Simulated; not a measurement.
# Mo2Se4Cs4, a composed functional: a self-consistent calculation at fixed positions

Program: an electronic-structure code (development build), plane waves with its own PAW datasets. The cell is a known structure type with other elements put in, then strained and with its atoms displaced. It was generated, and needn't be a real material.

## Input

Lengths are in Å, energies in eV and positions fractional. Keys for the starting density, mixing and convergence are left out.

```yaml
crystal:
  lattice:
    - [-0.090124, 0.206448, 6.90625]
    - [7.747061, 0.036226, -0.102327]
    - [3.952778, 7.149004, -3.283092]
  atoms:
    - { symbol: Mo, position: [0.249204, 0.998802, 0.002596] }
    - { symbol: Mo, position: [0.742849, 0.001308, 0.999161] }
    - { symbol: Se, position: [0.905997, 0.277745, 0.805861] }
    - { symbol: Se, position: [0.102328, 0.708782, 0.202736] }
    - { symbol: Se, position: [0.603418, 0.076181, 0.199153] }
    - { symbol: Se, position: [0.405413, 0.917775, 0.807879] }
    - { symbol: Cs, position: [0.154741, 0.193161, 0.302021] }
    - { symbol: Cs, position: [0.851711, 0.817564, 0.696518] }
    - { symbol: Cs, position: [0.355217, 0.486277, 0.705456] }
    - { symbol: Cs, position: [0.644673, 0.511213, 0.29522] }
kpoints:
  mp_grid: { grid: [3, 3, 3], shift: [0.0, 0.0, 0.0] }
magnetization:
  spin_polarized: false
scf:
  occupations: { method: fermi_dirac, width: 0.0708 }
  lower_state_search: "off"
hamiltonian:
  pseudopotentials: { kind: paw }
  xc: { exchange: r2scan, correlation: pbe }
basis:
  ecutwfc: 500
```

## Result

- Free energy: -54592.2795 eV per cell, -5459.2279 eV per atom (its zero depends on the PAW datasets)
- Energy extrapolated to zero smearing: -54592.1832 eV per cell
- Valence electrons: 128
- k-points at the start of the run: 14
- Spin: not polarised

Electrons near each atom are the smooth valence density's integral over a sphere (radii in Å: Mo 1.40, Se 1.40, Cs 1.40). The spheres may overlap, only waves up to 11 Å⁻¹ are summed, and the values aren't ionic charges.

| Atom | Electrons |
|---|---|
| Mo 1 | 12.39 |
| Mo 2 | 12.40 |
| Se 3 | 15.08 |
| Se 4 | 15.05 |
| Se 5 | 15.09 |
| Se 6 | 15.09 |
| Cs 7 | 6.70 |
| Cs 8 | 6.70 |
| Cs 9 | 6.70 |
| Cs 10 | 6.71 |

Long-wave Fourier components of the smooth valence density, as its integral over the cell times exp(-iG·r), in electrons:

| h k l | d, Å | Re | Im |
|---|---|---|---|
| 0 0 1 | 7.224 | 35.9 | -0.65 |
| 0 1 1 | 6.856 | 36.5 | 0.70 |
| 0 1 0 | 6.796 | 35.7 | -0.06 |
| 1 0 0 | 6.375 | -0.84 | -0.16 |
| 1 0 -1 | 6.081 | -0.67 | -0.05 |
| 1 -1 -1 | 5.219 | -1.81 | -0.28 |
| 1 1 0 | 5.083 | -1.36 | 0.69 |
| 1 -1 0 | 4.311 | -29.7 | 2.60 |
| 1 1 1 | 4.262 | 28.5 | -0.60 |
| 1 -1 -2 | 4.155 | 28.3 | -0.41 |
| 0 1 2 | 4.109 | 24.1 | 0.17 |
| 0 1 -1 | 4.071 | 22.1 | -1.18 |
| 1 0 1 | 4.066 | -1.19 | 0.14 |
| 1 1 -1 | 4.059 | -29.6 | -1.66 |

This state isn't known to be the ground state.
